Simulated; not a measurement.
# Cl2Mn, PBEsol: a self-consistent calculation at fixed positions

Program: an electronic-structure code (development build), plane waves with its own PAW datasets. The cell is a known structure type with other elements put in, at an estimated volume. It was generated, and needn't be a real material.

## Input

Lengths are in Å, energies in eV and positions fractional. Keys for the starting density, mixing and convergence are left out.

```yaml
crystal:
  lattice:
    - [1.7751709, 3.07468562, 0.0]
    - [-1.7751709, 3.07468562, 0.0]
    - [0.0, -2.04978741, 5.79049473]
  atoms:
    - { symbol: Cl, position: [0.273, 0.273, 0.819] }
    - { symbol: Cl, position: [0.727, 0.727, 0.181] }
    - { symbol: Mn, position: [0.0, 0.0, 0.0], spin: 4.5, spin_axis: [1.0, 0.0, 0.0] }
kpoints:
  mp_grid: { grid: [6, 6, 3], shift: [0.5, 0.5, 0.0] }
magnetization:
  noncollinear: true
  spin_orbit: false
  spin_spiral: { q: [0.33, -0.197, -0.393] }
scf:
  occupations: { method: methfessel_paxton, width: 0.0101 }
hamiltonian:
  pseudopotentials: { kind: paw }
  xc: pbesol
basis:
  ecutwfc: 420
```

## Result

- Free energy: -5992.3054 eV per cell, -1997.4351 eV per atom (its zero depends on the PAW datasets)
- Energy extrapolated to zero smearing: -5992.3054 eV per cell
- Valence electrons: 29
- k-points at the start of the run: 54
- Spin: spinor wavefunctions

Electrons near each atom are the smooth valence density's integral over a sphere (radii in Å: Cl 1.28, Mn 1.40). The spheres may overlap, only waves up to 11 Å⁻¹ are summed, and the values aren't ionic charges. The spin moments are the program's own, under a smooth weight round each atom that overlaps its neighbours', so an atom can show some of a neighbour's spin and they needn't add up to the total. Each is in the spiral's frame at its atom.

| Atom | Electrons | Spin moment (x, y, z), μB |
|---|---|---|
| Cl 1 | 6.43 | 0.06, -0.05, 0.00 |
| Cl 2 | 6.43 | 0.06, 0.05, 0.00 |
| Mn 3 | 14.74 | 3.82, 0.00, 0.00 |

Long-wave Fourier components of the smooth valence density, as its integral over the cell times exp(-iG·r), in electrons:

| h k l | d, Å | Re | Im |
|---|---|---|---|
| 0 0 1 | 5.790 | 18.1 | 0.00 |
| 1 1 -1 | 3.028 | 9.37 | 0.00 |
| 0 1 0 | 3.028 | 9.36 | 0.00 |
| 1 0 0 | 3.028 | 9.36 | 0.00 |
| 0 1 -1 | 2.898 | 3.73 | 0.00 |
| 1 1 0 | 2.898 | 3.73 | 0.00 |
| 1 0 -1 | 2.898 | 3.74 | 0.00 |
| 0 0 2 | 2.895 | 5.97 | 0.00 |
| 0 1 1 | 2.509 | 13.6 | 0.00 |
| 1 1 -2 | 2.509 | 13.6 | 0.00 |
| 1 0 1 | 2.509 | 13.5 | 0.00 |
| 0 1 -2 | 2.303 | 5.73 | 0.00 |
| 1 0 -2 | 2.303 | 5.74 | 0.00 |
| 1 1 1 | 2.303 | 5.73 | 0.00 |

This state isn't known to be the ground state.
